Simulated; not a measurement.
# C4S4Tl4Hg4, a composed functional: a self-consistent calculation at fixed positions

Program: an electronic-structure code (development build), plane waves with its own PAW datasets. The cell is a known structure type with other elements put in, at an estimated volume. It was generated, and needn't be a real material.

## Input

Lengths are in Å, energies in eV and positions fractional. Keys for the starting density, mixing and convergence are left out.

```yaml
crystal:
  lattice:
    - [6.793131, 0.0, 0.0]
    - [0.0, 7.89017, 0.0]
    - [0.0, 0.0, 6.60966]
  atoms:
    - { symbol: C, position: [0.90745, 0.6283, 0.40367] }
    - { symbol: C, position: [0.09255, 0.3717, 0.90367] }
    - { symbol: C, position: [0.59255, 0.1283, 0.90367] }
    - { symbol: C, position: [0.40745, 0.8717, 0.40367] }
    - { symbol: S, position: [0.1089, 0.8466, 0.8838] }
    - { symbol: S, position: [0.8911, 0.1534, 0.3838] }
    - { symbol: S, position: [0.3911, 0.3466, 0.3838] }
    - { symbol: S, position: [0.6089, 0.6534, 0.8838] }
    - { symbol: Tl, position: [0.0817, 0.3658, 0.2959] }
    - { symbol: Tl, position: [0.9183, 0.6342, 0.7959] }
    - { symbol: Tl, position: [0.4183, 0.8658, 0.7959] }
    - { symbol: Tl, position: [0.5817, 0.1342, 0.2959] }
    - { symbol: Hg, position: [0.02798, 0.95721, 0.1831] }
    - { symbol: Hg, position: [0.97202, 0.04279, 0.6831] }
    - { symbol: Hg, position: [0.47202, 0.45721, 0.6831] }
    - { symbol: Hg, position: [0.52798, 0.54279, 0.1831] }
kpoints:
  mp_grid: { grid: [3, 3, 3], shift: [0.5, 0.0, 0.5] }
magnetization:
  spin_polarized: false
scf:
  occupations: { method: fermi_dirac }
  lower_state_search: "off"
hamiltonian:
  pseudopotentials: { kind: paw }
  xc: { exchange: r2scan, correlation: pbesol }
basis:
  ecutwfc: 500
```

## Result

- Free energy: -105868.2369 eV per cell, -6616.7648 eV per atom (its zero depends on the PAW datasets)
- Energy extrapolated to zero smearing: -105868.0685 eV per cell
- Valence electrons: 172
- k-points at the start of the run: 8
- Spin: not polarised

Electrons near each atom are the smooth valence density's integral over a sphere (radii in Å: C 1.06, S 1.32, Tl 1.40, Hg 1.40). The spheres may overlap, only waves up to 11 Å⁻¹ are summed, and the values aren't ionic charges.

| Atom | Electrons |
|---|---|
| C 1 | 3.14 |
| C 2 | 3.14 |
| C 3 | 3.14 |
| C 4 | 3.14 |
| S 5 | 6.20 |
| S 6 | 6.20 |
| S 7 | 6.20 |
| S 8 | 6.20 |
| Tl 9 | 11.72 |
| Tl 10 | 11.72 |
| Tl 11 | 11.72 |
| Tl 12 | 11.72 |
| Hg 13 | 18.81 |
| Hg 14 | 18.81 |
| Hg 15 | 18.81 |
| Hg 16 | 18.81 |

Long-wave Fourier components of the smooth valence density, as its integral over the cell times exp(-iG·r), in electrons:

| h k l | d, Å | Re | Im |
|---|---|---|---|
| 1 1 0 | 5.148 | 39.8 | 0.00 |
| 1 -1 0 | 5.148 | 39.8 | 0.00 |
| 0 1 1 | 5.067 | -16.7 | 18.3 |
| 0 1 -1 | 5.067 | 16.7 | 18.3 |
| 1 1 1 | 4.061 | 2.85 | -7.76 |
| 1 1 -1 | 4.061 | -2.85 | -7.76 |
| 1 -1 1 | 4.061 | 2.85 | -7.76 |
| 1 -1 -1 | 4.061 | -2.85 | -7.76 |
| 0 2 0 | 3.945 | 41.5 | 0.00 |
| 1 2 0 | 3.412 | 33.5 | 0.00 |
| 1 -2 0 | 3.412 | -33.5 | 0.00 |
| 2 0 0 | 3.397 | 74.3 | 0.00 |
| 0 0 2 | 3.305 | -56.4 | -1.86 |
| 2 1 0 | 3.120 | -10.9 | 0.00 |

This state isn't known to be the ground state.
